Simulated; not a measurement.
# Zn6P2O8, a composed functional: a self-consistent calculation at fixed positions

Program: an electronic-structure code (development build), plane waves with its own PAW datasets. The cell is a known structure type with other elements put in, then strained and with its atoms displaced. It was generated, and needn't be a real material.

## Input

Lengths are in Å, energies in eV and positions fractional. Keys for the starting density, mixing and convergence are left out.

```yaml
crystal:
  lattice:
    - [5.474504, -0.087364, 0.031642]
    - [-0.087364, 5.546313, 0.071808]
    - [0.031642, 0.071808, 5.493137]
  atoms:
    - { symbol: Zn, position: [0.241597, 0.003982, 0.509312] }
    - { symbol: Zn, position: [0.485802, 0.252021, 0.982924] }
    - { symbol: Zn, position: [0.744703, 0.00935, 0.500663] }
    - { symbol: Zn, position: [0.491008, 0.748653, 0.996231] }
    - { symbol: Zn, position: [0.982323, 0.480886, 0.263311] }
    - { symbol: Zn, position: [0.011559, 0.517223, 0.759821] }
    - { symbol: P, position: [0.999103, 0.988874, 0.004417] }
    - { symbol: P, position: [0.494304, 0.483199, 0.477544] }
    - { symbol: O, position: [0.143903, 0.161234, 0.122886] }
    - { symbol: O, position: [0.624621, 0.350691, 0.334871] }
    - { symbol: O, position: [0.859153, 0.833612, 0.149551] }
    - { symbol: O, position: [0.34043, 0.62786, 0.373977] }
    - { symbol: O, position: [0.154239, 0.874725, 0.836874] }
    - { symbol: O, position: [0.621466, 0.688838, 0.658154] }
    - { symbol: O, position: [0.851464, 0.154602, 0.84034] }
    - { symbol: O, position: [0.377681, 0.349428, 0.641553] }
kpoints:
  mp_grid: { grid: [4, 3, 4], shift: [0.0, 0.5, 0.5] }
magnetization:
  spin_polarized: false
scf:
  occupations: { method: fermi_dirac, width: 0.0228 }
  lower_state_search: "off"
hamiltonian:
  pseudopotentials: { kind: paw }
  xc: { exchange: { b88: 0.78, pbe: 0.22 }, correlation: pbe }
basis:
  ecutwfc: 420
```

## Result

- Free energy: -26005.2004 eV per cell, -1625.3250 eV per atom (its zero depends on the PAW datasets)
- Energy extrapolated to zero smearing: -26005.1965 eV per cell
- Valence electrons: 130
- k-points at the start of the run: 24
- Spin: not polarised

Electrons near each atom are the smooth valence density's integral over a sphere (radii in Å: Zn 1.40, P 1.39, O 0.95). The spheres may overlap, only waves up to 11 Å⁻¹ are summed, and the values aren't ionic charges.

| Atom | Electrons |
|---|---|
| Zn 1 | 11.34 |
| Zn 2 | 11.36 |
| Zn 3 | 11.32 |
| Zn 4 | 11.30 |
| Zn 5 | 11.30 |
| Zn 6 | 11.18 |
| P 7 | 12.50 |
| P 8 | 13.63 |
| O 9 | 6.12 |
| O 10 | 6.24 |
| O 11 | 6.13 |
| O 12 | 6.23 |
| O 13 | 6.12 |
| O 14 | 5.84 |
| O 15 | 5.96 |
| O 16 | 6.27 |

Long-wave Fourier components of the smooth valence density, as its integral over the cell times exp(-iG·r), in electrons:

| h k l | d, Å | Re | Im |
|---|---|---|---|
| 0 1 0 | 5.543 | 0.15 | -1.50 |
| 0 0 1 | 5.491 | -0.44 | 2.77 |
| 1 0 0 | 5.472 | -1.31 | -2.24 |
| 1 -1 0 | 3.958 | 1.53 | 0.24 |
| 0 1 1 | 3.953 | -2.27 | 3.60 |
| 1 0 1 | 3.900 | 3.55 | -1.87 |
| 1 0 -1 | 3.853 | -1.70 | 1.01 |
| 0 1 -1 | 3.851 | 1.68 | -3.31 |
| 1 1 0 | 3.833 | 0.60 | 0.96 |
| 1 -1 -1 | 3.226 | 1.58 | -0.79 |
| 1 -1 1 | 3.196 | 1.24 | -2.03 |
| 1 1 1 | 3.183 | -2.92 | -1.98 |
| 1 1 -1 | 3.105 | -0.63 | -3.18 |
| 0 2 0 | 2.771 | 7.19 | 0.41 |

This state isn't known to be the ground state.
